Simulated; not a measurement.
# In3Zn3O6, PBE: a self-consistent calculation at fixed positions

Program: an electronic-structure code (development build), plane waves with its own PAW datasets. The cell is a known structure type with other elements put in, then strained and with its atoms displaced. It was generated, and needn't be a real material.

## Input

Lengths are in Å, energies in eV and positions fractional. Keys for the starting density, mixing and convergence are left out.

```yaml
crystal:
  lattice:
    - [2.770964, 4.821284, -0.103194]
    - [-2.69648, 4.778281, -0.216226]
    - [0.127907, -0.208686, 6.30675]
  atoms:
    - { symbol: In, position: [0.726269, 0.308833, 0.856814] }
    - { symbol: In, position: [0.031959, 0.601608, 0.168666] }
    - { symbol: In, position: [0.321895, 0.996013, 0.509548] }
    - { symbol: Zn, position: [0.490434, 0.501112, 0.343799] }
    - { symbol: Zn, position: [0.007357, 0.463435, 0.636769] }
    - { symbol: Zn, position: [0.459538, 0.985554, 0.994507] }
    - { symbol: O, position: [0.466236, 0.746805, 0.160138] }
    - { symbol: O, position: [0.790735, 0.399616, 0.486044] }
    - { symbol: O, position: [0.804177, 0.821096, 0.847517] }
    - { symbol: O, position: [0.175557, 0.201281, 0.874017] }
    - { symbol: O, position: [0.217678, 0.574592, 0.531437] }
    - { symbol: O, position: [0.624789, 0.195864, 0.194704] }
kpoints:
  mp_grid: { grid: [4, 4, 3], shift: [0.0, 0.5, 0.5] }
magnetization:
  spin_polarized: false
scf:
  occupations: { method: gaussian, width: 0.0735 }
  lower_state_search: "off"
hamiltonian:
  pseudopotentials: { kind: paw }
  xc: pbe
basis:
  ecutwfc: 420
```

## Result

- Free energy: -30144.5072 eV per cell, -2512.0423 eV per atom (its zero depends on the PAW datasets)
- Energy extrapolated to zero smearing: -30144.4998 eV per cell
- Valence electrons: 111
- k-points at the start of the run: 24
- Spin: not polarised

Electrons near each atom are the smooth valence density's integral over a sphere (radii in Å: In 1.40, Zn 1.40, O 0.95). The spheres may overlap, only waves up to 11 Å⁻¹ are summed, and the values aren't ionic charges.

| Atom | Electrons |
|---|---|
| In 1 | 11.28 |
| In 2 | 11.29 |
| In 3 | 11.45 |
| Zn 4 | 14.07 |
| Zn 5 | 13.27 |
| Zn 6 | 13.42 |
| O 7 | 5.76 |
| O 8 | 5.85 |
| O 9 | 5.60 |
| O 10 | 5.82 |
| O 11 | 5.73 |
| O 12 | 5.70 |

Long-wave Fourier components of the smooth valence density, as its integral over the cell times exp(-iG·r), in electrons:

| h k l | d, Å | Re | Im |
|---|---|---|---|
| 0 0 1 | 6.292 | -0.06 | -1.63 |
| 1 1 0 | 4.791 | -11.2 | -8.69 |
| 1 0 0 | 4.783 | -8.27 | -1.84 |
| 0 1 0 | 4.710 | -15.0 | -5.11 |
| 1 1 -1 | 3.941 | -16.4 | 18.2 |
| 0 1 -1 | 3.902 | 5.90 | -5.90 |
| 1 0 1 | 3.813 | -11.1 | 27.5 |
| 1 0 -1 | 3.802 | -1.41 | -5.27 |
| 1 1 1 | 3.695 | -0.29 | -5.58 |
| 0 1 1 | 3.652 | 28.5 | 6.67 |
| 0 0 2 | 3.146 | 7.67 | 0.82 |
| 2 1 0 | 2.779 | -22.1 | 23.2 |
| 1 2 0 | 2.736 | -19.6 | -19.1 |
| 1 -1 0 | 2.732 | -25.1 | -6.93 |

This state isn't known to be the ground state.
